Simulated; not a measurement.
# P2F8Yb2, r2SCAN: a self-consistent calculation at fixed positions

Program: an electronic-structure code (development build), plane waves with its own PAW datasets. The cell is a known structure type with other elements put in, at an estimated volume. It was generated, and needn't be a real material.

## Input

Lengths are in Å, energies in eV and positions fractional. Keys for the starting density, mixing and convergence are left out.

```yaml
crystal:
  lattice:
    - [0.0, 4.781459, 0.0]
    - [4.781459, 0.0, 0.0]
    - [2.390729, 2.390729, -5.510762]
  atoms:
    - { symbol: P, position: [0.375, 0.125, 0.75] }
    - { symbol: P, position: [0.625, 0.875, 0.25] }
    - { symbol: F, position: [0.1554, 0.8286, 0.84] }
    - { symbol: F, position: [0.3286, 0.0046, 0.34] }
    - { symbol: F, position: [0.5046, 0.3314, 0.84] }
    - { symbol: F, position: [0.8314, 0.6554, 0.34] }
    - { symbol: F, position: [0.8446, 0.1714, 0.16] }
    - { symbol: F, position: [0.6714, 0.9954, 0.66] }
    - { symbol: F, position: [0.4954, 0.6686, 0.16] }
    - { symbol: F, position: [0.1686, 0.3446, 0.66] }
    - { symbol: Yb, position: [0.875, 0.625, 0.75] }
    - { symbol: Yb, position: [0.125, 0.375, 0.25] }
kpoints:
  mp_grid: { grid: [4, 4, 3], shift: [0.5, 0.5, 0.0] }
magnetization:
  spin_polarized: false
scf:
  occupations: { method: fermi_dirac }
  lower_state_search: standard
hamiltonian:
  pseudopotentials: { kind: paw }
  xc: r2scan
basis:
  ecutwfc: 500
```

## Result

- Free energy: -35595.7190 eV per cell, -2966.3099 eV per atom (its zero depends on the PAW datasets)
- Energy extrapolated to zero smearing: -35595.6189 eV per cell
- Valence electrons: 114
- k-points at the start of the run: 24
- Spin: not polarised

Electrons near each atom are the smooth valence density's integral over a sphere (radii in Å: P 1.39, F 0.96, Yb 1.40). The spheres may overlap, only waves up to 11 Å⁻¹ are summed, and the values aren't ionic charges.

| Atom | Electrons |
|---|---|
| P 1 | 10.56 |
| P 2 | 10.56 |
| F 3 | 7.01 |
| F 4 | 7.01 |
| F 5 | 7.01 |
| F 6 | 7.01 |
| F 7 | 7.01 |
| F 8 | 7.01 |
| F 9 | 7.01 |
| F 10 | 7.01 |
| Yb 11 | 22.82 |
| Yb 12 | 22.82 |

Long-wave Fourier components of the smooth valence density, as its integral over the cell times exp(-iG·r), in electrons:

| h k l | d, Å | Re | Im |
|---|---|---|---|
| 0 1 0 | 4.386 | -18.2 | 0.00 |
| 0 1 1 | 4.386 | -18.2 | 0.00 |
| 1 0 0 | 4.386 | 18.2 | 0.00 |
| 1 0 1 | 4.386 | -18.2 | 0.00 |
| 0 1 -1 | 2.913 | 11.6 | 0.00 |
| 1 0 2 | 2.913 | -11.6 | 0.00 |
| 1 0 -1 | 2.913 | 11.6 | 0.00 |
| 0 1 2 | 2.913 | 11.6 | 0.00 |
| 1 1 0 | 2.882 | -35.4 | 0.00 |
| 1 1 2 | 2.882 | 35.4 | 0.00 |
| 1 -1 1 | 2.882 | 35.4 | 0.00 |
| 1 -1 -1 | 2.882 | -35.4 | 0.00 |
| 0 0 2 | 2.755 | -51.3 | 0.00 |
| 0 2 1 | 2.391 | 0.77 | 0.00 |

This state isn't known to be the ground state.
